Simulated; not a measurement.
# Ba2YbReO6, PBE: a self-consistent calculation at fixed positions

Program: an electronic-structure code (development build), plane waves with its own PAW datasets. The cell matches entry 1534227 of the Crystallography Open Database, at 0.996 times its volume per atom.

## Input

Lengths are in Å, energies in eV and positions fractional. Keys for the starting density, mixing and convergence are left out.

```yaml
crystal:
  lattice:
    - [0.0, 4.15847221, 4.15847221]
    - [4.15847221, 0.0, 4.15847221]
    - [4.15847221, 4.15847221, 0.0]
  symmetry: { detect: false, time_reversal: true }
  atoms:
    - { symbol: Ba, position: [0.25, 0.25, 0.25] }
    - { symbol: Ba, position: [0.75, 0.75, 0.75] }
    - { symbol: Yb, position: [0.5, 0.5, 0.5], spin: 1.0 }
    - { symbol: Re, position: [0.0, 0.0, 0.0], spin: 2.0 }
    - { symbol: O, position: [0.75, 0.25, 0.25] }
    - { symbol: O, position: [0.25, 0.75, 0.25] }
    - { symbol: O, position: [0.25, 0.75, 0.75] }
    - { symbol: O, position: [0.75, 0.25, 0.75] }
    - { symbol: O, position: [0.25, 0.25, 0.75] }
    - { symbol: O, position: [0.75, 0.75, 0.25] }
kpoints:
  mp_grid: { grid: [4, 4, 4], shift: [0.0, 0.0, 0.0] }
magnetization:
  spin_polarized: true
scf:
  occupations: { method: gaussian, width: 0.2528 }
  lower_state_search: "off"
hamiltonian:
  pseudopotentials: { kind: paw }
  xc: pbe
basis:
  ecutwfc: 420
```

## Result

- Free energy: -39975.9696 eV per cell, -3997.5970 eV per atom (its zero depends on the PAW datasets)
- Energy extrapolated to zero smearing: -39975.8652 eV per cell
- Valence electrons: 95
- k-points at the start of the run: 36
- Spin: collinear
- Total spin moment of the cell: about -0.7 μB

Electrons near each atom are the smooth valence density's integral over a sphere (radii in Å: Ba 1.40, Yb 1.40, Re 1.40, O 0.95). The spheres may overlap, only waves up to 11 Å⁻¹ are summed, and the values aren't ionic charges. The spin moments are the program's own, from other spheres that don't overlap.

| Atom | Electrons | Spin moment, μB |
|---|---|---|
| Ba 1 | 7.38 | 0.00 |
| Ba 2 | 7.38 | 0.00 |
| Yb 3 | 22.85 | 0.58 |
| Re 4 | 13.65 | -0.69 |
| O 5 | 5.69 | -0.02 |
| O 6 | 5.69 | -0.02 |
| O 7 | 5.69 | -0.02 |
| O 8 | 5.69 | -0.02 |
| O 9 | 5.69 | -0.02 |
| O 10 | 5.69 | -0.02 |

Long-wave Fourier components of the smooth valence density, as its integral over the cell times exp(-iG·r), in electrons:

| h k l | d, Å | Re | Im |
|---|---|---|---|
| 0 0 1 | 4.802 | -8.80 | 0.00 |
| 0 1 0 | 4.802 | -8.80 | 0.00 |
| 1 0 0 | 4.802 | -8.80 | 0.00 |
| 1 1 1 | 4.802 | -8.80 | 0.00 |
| 0 1 1 | 4.159 | 29.2 | 0.00 |
| 1 0 1 | 4.159 | 29.2 | 0.00 |
| 1 1 0 | 4.159 | 29.2 | 0.00 |
| 0 1 -1 | 2.941 | 21.7 | 0.00 |
| 1 0 -1 | 2.941 | 21.7 | 0.00 |
| 1 1 2 | 2.941 | 21.7 | 0.00 |
| 1 2 1 | 2.941 | 21.7 | 0.00 |
| 1 -1 0 | 2.941 | 21.7 | 0.00 |
| 2 1 1 | 2.941 | 21.7 | 0.00 |
| 0 1 2 | 2.508 | -8.01 | 0.00 |

This state isn't known to be the ground state.
